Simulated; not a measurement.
# ThAu2In, r2SCAN: a self-consistent calculation at fixed positions

Program: an electronic-structure code (development build), plane waves with its own PAW datasets. The cell is strained, with displaced atoms. It was generated, and needn't be a real material.

## Input

Lengths are in Å, energies in eV and positions fractional. Keys for the starting density, mixing and convergence are left out.

```yaml
crystal:
  lattice:
    - [0.019438, 3.520503, 3.520171]
    - [3.516841, -0.00474, 3.544349]
    - [3.50392, 3.53176, 0.008182]
  atoms:
    - { symbol: Th, position: [0.513782, 0.49535, 0.475156] }
    - { symbol: Au, position: [0.269727, 0.237277, 0.240604] }
    - { symbol: Au, position: [0.752164, 0.770407, 0.722792] }
    - { symbol: In, position: [0.010668, 0.981563, 0.006268] }
kpoints:
  mp_grid: { grid: [5, 5, 5], shift: [0.5, 0.0, 0.5] }
magnetization:
  spin_polarized: false
scf:
  occupations: { method: fermi_dirac }
  lower_state_search: "off"
hamiltonian:
  pseudopotentials: { kind: paw }
  xc: r2scan
basis:
  ecutwfc: 500
```

## Result

- Free energy: -45186.0607 eV per cell, -11296.5152 eV per atom (its zero depends on the PAW datasets)
- Energy extrapolated to zero smearing: -45186.0292 eV per cell
- Valence electrons: 63
- k-points at the start of the run: 63
- Spin: not polarised

Electrons near each atom are the smooth valence density's integral over a sphere (radii in Å: Th 1.40, Au 1.40, In 1.40). The spheres may overlap, only waves up to 11 Å⁻¹ are summed, and the values aren't ionic charges.

| Atom | Electrons |
|---|---|
| Th 1 | 8.56 |
| Au 2 | 18.01 |
| Au 3 | 18.02 |
| In 4 | 11.51 |

Long-wave Fourier components of the smooth valence density, as its integral over the cell times exp(-iG·r), in electrons:

| h k l | d, Å | Re | Im |
|---|---|---|---|
| 0 1 0 | 4.080 | 6.20 | 0.83 |
| 1 1 1 | 4.072 | 3.49 | -0.52 |
| 0 0 1 | 4.059 | 1.72 | -1.52 |
| 1 0 0 | 4.042 | 1.69 | 0.01 |
| 1 0 1 | 3.529 | -12.9 | -1.78 |
| 1 1 0 | 3.528 | -12.9 | 2.60 |
| 0 1 1 | 3.501 | -13.0 | -0.81 |
| 0 1 -1 | 2.501 | 27.6 | -2.00 |
| 1 2 1 | 2.496 | 27.9 | 1.04 |
| 2 1 1 | 2.489 | 27.9 | -1.24 |
| 1 1 2 | 2.487 | 27.6 | 3.04 |
| 1 -1 0 | 2.483 | 27.4 | -2.25 |
| 1 0 -1 | 2.474 | 27.3 | -4.23 |
| 1 2 0 | 2.134 | 1.38 | 1.17 |

This state isn't known to be the ground state.
